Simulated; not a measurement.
# Sn2Er2Pt4, a composed functional: a self-consistent calculation at fixed positions

Program: an electronic-structure code (development build), plane waves with its own PAW datasets. The cell is strained, with displaced atoms. It was generated, and needn't be a real material.

## Input

Lengths are in Å, energies in eV and positions fractional. Keys for the starting density, mixing and convergence are left out.

```yaml
crystal:
  lattice:
    - [2.242103, 3.880944, 0.00093]
    - [-2.237007, 3.878003, -0.000713]
    - [0.003264, 0.000249, 8.905009]
  atoms:
    - { symbol: Sn, position: [0.954536, 0.048821, 0.985869] }
    - { symbol: Sn, position: [0.997734, 0.023775, 0.504497] }
    - { symbol: Er, position: [0.338166, 0.303286, 0.253289] }
    - { symbol: Er, position: [0.642179, 0.680718, 0.748496] }
    - { symbol: Pt, position: [0.364719, 0.29752, 0.589695] }
    - { symbol: Pt, position: [0.647873, 0.647877, 0.089825] }
    - { symbol: Pt, position: [0.369705, 0.295109, 0.916125] }
    - { symbol: Pt, position: [0.660521, 0.664637, 0.406005] }
kpoints:
  mp_grid: { grid: [5, 5, 2], shift: [0.0, 0.5, 0.0] }
magnetization:
  spin_polarized: false
scf:
  occupations: { method: fermi_dirac }
  lower_state_search: "off"
hamiltonian:
  pseudopotentials: { kind: paw }
  xc: { exchange: { pbe: 0.73, rpw86: 0.27 }, correlation: lda }
basis:
  ecutwfc: 420
```

## Result

- Free energy: -87101.5266 eV per cell, -10887.6908 eV per atom (its zero depends on the PAW datasets)
- Energy extrapolated to zero smearing: -87100.9394 eV per cell
- Valence electrons: 144
- k-points at the start of the run: 26
- Spin: not polarised

Electrons near each atom are the smooth valence density's integral over a sphere (radii in Å: Sn 1.40, Er 1.40, Pt 1.40). The spheres may overlap, only waves up to 11 Å⁻¹ are summed, and the values aren't ionic charges.

| Atom | Electrons |
|---|---|
| Sn 1 | 12.69 |
| Sn 2 | 12.55 |
| Er 3 | 20.15 |
| Er 4 | 20.17 |
| Pt 5 | 17.22 |
| Pt 6 | 17.19 |
| Pt 7 | 17.30 |
| Pt 8 | 17.18 |

Long-wave Fourier components of the smooth valence density, as its integral over the cell times exp(-iG·r), in electrons:

| h k l | d, Å | Re | Im |
|---|---|---|---|
| 0 0 1 | 8.905 | -0.11 | 0.59 |
| 0 0 2 | 4.452 | 10.1 | 1.49 |
| 1 0 0 | 3.881 | -33.0 | 3.94 |
| 1 1 0 | 3.880 | -21.9 | -5.39 |
| 0 1 0 | 3.877 | -15.8 | -8.46 |
| 1 0 1 | 3.559 | -6.87 | 0.78 |
| 1 0 -1 | 3.557 | 4.18 | 3.98 |
| 1 1 1 | 3.557 | 5.27 | 2.80 |
| 1 1 -1 | 3.557 | -1.07 | -2.11 |
| 0 1 -1 | 3.555 | 4.52 | -5.42 |
| 0 1 1 | 3.554 | -6.78 | 1.47 |
| 0 0 3 | 2.968 | 3.10 | 3.03 |
| 1 0 2 | 2.927 | 19.8 | 4.40 |
| 1 1 2 | 2.925 | 22.0 | 0.23 |

This state isn't known to be the ground state.
